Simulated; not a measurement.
# RbAlMo2O8, r2SCAN: a self-consistent calculation at fixed positions

Program: an electronic-structure code (development build), plane waves with its own PAW datasets. The cell is a known structure type with other elements put in, at an estimated volume. It was generated, and needn't be a real material.

## Input

Lengths are in Å, energies in eV and positions fractional. Keys for the starting density, mixing and convergence are left out.

```yaml
crystal:
  lattice:
    - [5.441997, 0.0, 0.0]
    - [-2.720999, 4.712911, 0.0]
    - [0.0, 0.0, 7.87918]
  atoms:
    - { symbol: Rb, position: [0.0, 0.0, 0.0] }
    - { symbol: Al, position: [0.0, 0.0, 0.5] }
    - { symbol: Mo, position: [0.3333, 0.6667, 0.70401] }
    - { symbol: Mo, position: [0.6667, 0.3333, 0.29599] }
    - { symbol: O, position: [0.3333, 0.6667, 0.9182] }
    - { symbol: O, position: [0.6667, 0.3333, 0.0818] }
    - { symbol: O, position: [0.1585, 0.317, 0.6377] }
    - { symbol: O, position: [0.683, 0.8415, 0.6377] }
    - { symbol: O, position: [0.1585, 0.8415, 0.6377] }
    - { symbol: O, position: [0.317, 0.1585, 0.3623] }
    - { symbol: O, position: [0.8415, 0.683, 0.3623] }
    - { symbol: O, position: [0.8415, 0.1585, 0.3623] }
kpoints:
  mp_grid: { grid: [4, 4, 3], shift: [0.0, 0.0, 0.0] }
magnetization:
  spin_polarized: false
scf:
  occupations: { method: fermi_dirac }
  lower_state_search: "off"
hamiltonian:
  pseudopotentials: { kind: paw }
  xc: r2scan
basis:
  ecutwfc: 500
```

## Result

- Free energy: -18310.2334 eV per cell, -1525.8528 eV per atom (its zero depends on the PAW datasets)
- Energy extrapolated to zero smearing: -18310.2334 eV per cell
- Valence electrons: 88
- k-points at the start of the run: 17
- Spin: not polarised

Electrons near each atom are the smooth valence density's integral over a sphere (radii in Å: Rb 1.40, Al 1.40, Mo 1.40, O 0.95). The spheres may overlap, only waves up to 11 Å⁻¹ are summed, and the values aren't ionic charges.

| Atom | Electrons |
|---|---|
| Rb 1 | 7.44 |
| Al 2 | 4.30 |
| Mo 3 | 15.03 |
| Mo 4 | 15.03 |
| O 5 | 5.80 |
| O 6 | 5.80 |
| O 7 | 5.91 |
| O 8 | 5.91 |
| O 9 | 5.91 |
| O 10 | 5.91 |
| O 11 | 5.91 |
| O 12 | 5.91 |

Long-wave Fourier components of the smooth valence density, as its integral over the cell times exp(-iG·r), in electrons:

| h k l | d, Å | Re | Im |
|---|---|---|---|
| 0 0 1 | 7.879 | -14.0 | 0.00 |
| 0 1 0 | 4.713 | -0.79 | 0.00 |
| 1 0 0 | 4.713 | -0.79 | 0.00 |
| 1 -1 0 | 4.713 | -0.80 | 0.00 |
| 0 1 1 | 4.045 | -28.1 | 0.00 |
| 0 1 -1 | 4.045 | 24.5 | 0.00 |
| 1 0 1 | 4.045 | 24.5 | 0.00 |
| 1 0 -1 | 4.045 | -28.1 | 0.00 |
| 1 -1 1 | 4.045 | -28.1 | 0.00 |
| 1 -1 -1 | 4.045 | 24.5 | 0.00 |
| 0 0 2 | 3.940 | -8.71 | 0.00 |
| 0 1 2 | 3.023 | 14.9 | 0.00 |
| 0 1 -2 | 3.023 | 0.28 | 0.00 |
| 1 0 2 | 3.023 | 0.28 | 0.00 |

This state isn't known to be the ground state.
